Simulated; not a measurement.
# Se7RhP2In, a composed functional: a self-consistent calculation at fixed positions

Program: an electronic-structure code (development build), plane waves with its own PAW datasets. The cell is a known structure type with other elements put in, at an estimated volume. It was generated, and needn't be a real material.

## Input

Lengths are in Å, energies in eV and positions fractional. Keys for the starting density, mixing and convergence are left out.

```yaml
crystal:
  lattice:
    - [4.448261, 5.067365, 0.0]
    - [4.448261, -5.067365, 0.0]
    - [0.993963, 0.0, -6.342998]
  atoms:
    - { symbol: Se, position: [0.7083, 0.6281, 0.296] }
    - { symbol: Se, position: [0.3719, 0.2917, 0.704] }
    - { symbol: Se, position: [0.8905, 0.5137, 0.824] }
    - { symbol: Se, position: [0.4863, 0.1095, 0.176] }
    - { symbol: Rh, position: [0.916, 0.084, 0.5] }
    - { symbol: P, position: [0.9627, 0.6395, 0.0868] }
    - { symbol: P, position: [0.3605, 0.0373, 0.9132] }
    - { symbol: In, position: [0.5, 0.5, 0.0] }
    - { symbol: Se, position: [0.0375, 0.9625, 0.0] }
    - { symbol: Se, position: [0.1772, 0.5294, 0.2538] }
    - { symbol: Se, position: [0.4706, 0.8228, 0.7462] }
kpoints:
  mp_grid: { grid: [3, 3, 3], shift: [0.5, 0.5, 0.5] }
magnetization:
  spin_polarized: false
scf:
  occupations: { method: fermi_dirac }
  lower_state_search: "off"
hamiltonian:
  pseudopotentials: { kind: paw }
  xc: { exchange: r2scan, correlation: pbesol }
basis:
  ecutwfc: 500
```

## Result

- Free energy: -51952.1630 eV per cell, -4722.9239 eV per atom (its zero depends on the PAW datasets)
- Energy extrapolated to zero smearing: -51951.9885 eV per cell
- Valence electrons: 152
- k-points at the start of the run: 10
- Spin: not polarised

Electrons near each atom are the smooth valence density's integral over a sphere (radii in Å: Se 1.40, Rh 1.40, P 1.39, In 1.40). The spheres may overlap, only waves up to 11 Å⁻¹ are summed, and the values aren't ionic charges.

| Atom | Electrons |
|---|---|
| Se 1 | 15.33 |
| Se 2 | 15.33 |
| Se 3 | 15.31 |
| Se 4 | 15.31 |
| Rh 5 | 15.57 |
| P 6 | 5.87 |
| P 7 | 5.87 |
| In 8 | 11.49 |
| Se 9 | 15.31 |
| Se 10 | 15.31 |
| Se 11 | 15.31 |

Long-wave Fourier components of the smooth valence density, as its integral over the cell times exp(-iG·r), in electrons:

| h k l | d, Å | Re | Im |
|---|---|---|---|
| 0 1 0 | 6.640 | -7.71 | 1.99 |
| 1 0 0 | 6.640 | -7.71 | -1.99 |
| 0 0 1 | 6.343 | 21.1 | 0.00 |
| 1 -1 0 | 5.067 | 14.4 | -10.4 |
| 0 1 1 | 4.881 | -0.53 | 15.0 |
| 1 0 1 | 4.881 | -0.53 | -15.0 |
| 1 1 0 | 4.395 | -11.0 | 0.00 |
| 0 1 -1 | 4.340 | -10.2 | 2.58 |
| 1 0 -1 | 4.340 | -10.2 | -2.58 |
| 1 -1 1 | 3.959 | -1.91 | -25.7 |
| 1 -1 -1 | 3.959 | -1.91 | -25.7 |
| 1 1 1 | 3.906 | 17.6 | 0.00 |
| 1 1 -1 | 3.376 | -15.9 | 0.00 |
| 0 2 0 | 3.320 | 32.3 | -21.8 |

This state isn't known to be the ground state.
